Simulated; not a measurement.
# NiCl2, r2SCAN: a self-consistent calculation at fixed positions

Program: an electronic-structure code (development build), plane waves with its own PAW datasets. The cell is strained, with displaced atoms. It was generated, and needn't be a real material.

## Input

Lengths are in Å, energies in eV and positions fractional. Keys for the starting density, mixing and convergence are left out.

```yaml
crystal:
  lattice:
    - [0.008476, -1.74228, 2.902713]
    - [1.113447, -1.614765, -3.001394]
    - [4.976283, 1.426, 2.873595]
  atoms:
    - { symbol: Ni, position: [0.994958, 0.010379, 0.995096] }
    - { symbol: Cl, position: [0.730028, 0.264431, 0.761407] }
    - { symbol: Cl, position: [0.244578, 0.720918, 0.251793] }
kpoints:
  mp_grid: { grid: [6, 6, 3], shift: [0.5, 0.0, 0.0] }
magnetization:
  spin_polarized: false
scf:
  occupations: { method: fermi_dirac, width: 0.0237 }
  lower_state_search: "off"
hamiltonian:
  pseudopotentials: { kind: paw }
  xc: r2scan
basis:
  ecutwfc: 500
```

## Result

- Free energy: -8013.9419 eV per cell, -2671.3140 eV per atom (its zero depends on the PAW datasets)
- Energy extrapolated to zero smearing: -8013.9321 eV per cell
- Valence electrons: 32
- k-points at the start of the run: 54
- Spin: not polarised

Electrons near each atom are the smooth valence density's integral over a sphere (radii in Å: Ni 1.38, Cl 1.28). The spheres may overlap, only waves up to 11 Å⁻¹ are summed, and the values aren't ionic charges.

| Atom | Electrons |
|---|---|
| Ni 1 | 17.29 |
| Cl 2 | 6.22 |
| Cl 3 | 6.19 |

Long-wave Fourier components of the smooth valence density, as its integral over the cell times exp(-iG·r), in electrons:

| h k l | d, Å | Re | Im |
|---|---|---|---|
| 0 0 1 | 5.608 | 16.6 | 0.47 |
| 0 1 0 | 3.107 | 12.7 | -0.94 |
| 1 -1 1 | 2.941 | 14.3 | 1.70 |
| 1 0 0 | 2.899 | 13.0 | 0.40 |
| 0 1 -1 | 2.885 | 6.71 | -1.87 |
| 1 -1 0 | 2.840 | 6.84 | 1.07 |
| 1 0 1 | 2.818 | 6.78 | 0.58 |
| 0 0 2 | 2.804 | 6.88 | 1.34 |
| 0 1 1 | 2.577 | 17.8 | -0.40 |
| 1 -1 2 | 2.419 | 16.6 | 1.69 |
| 1 0 -1 | 2.386 | 16.5 | 0.55 |
| 1 -1 -1 | 2.259 | 10.6 | 0.70 |
| 1 0 2 | 2.257 | 11.4 | 1.07 |
| 0 1 -2 | 2.235 | 11.6 | -1.44 |

This state isn't known to be the ground state.
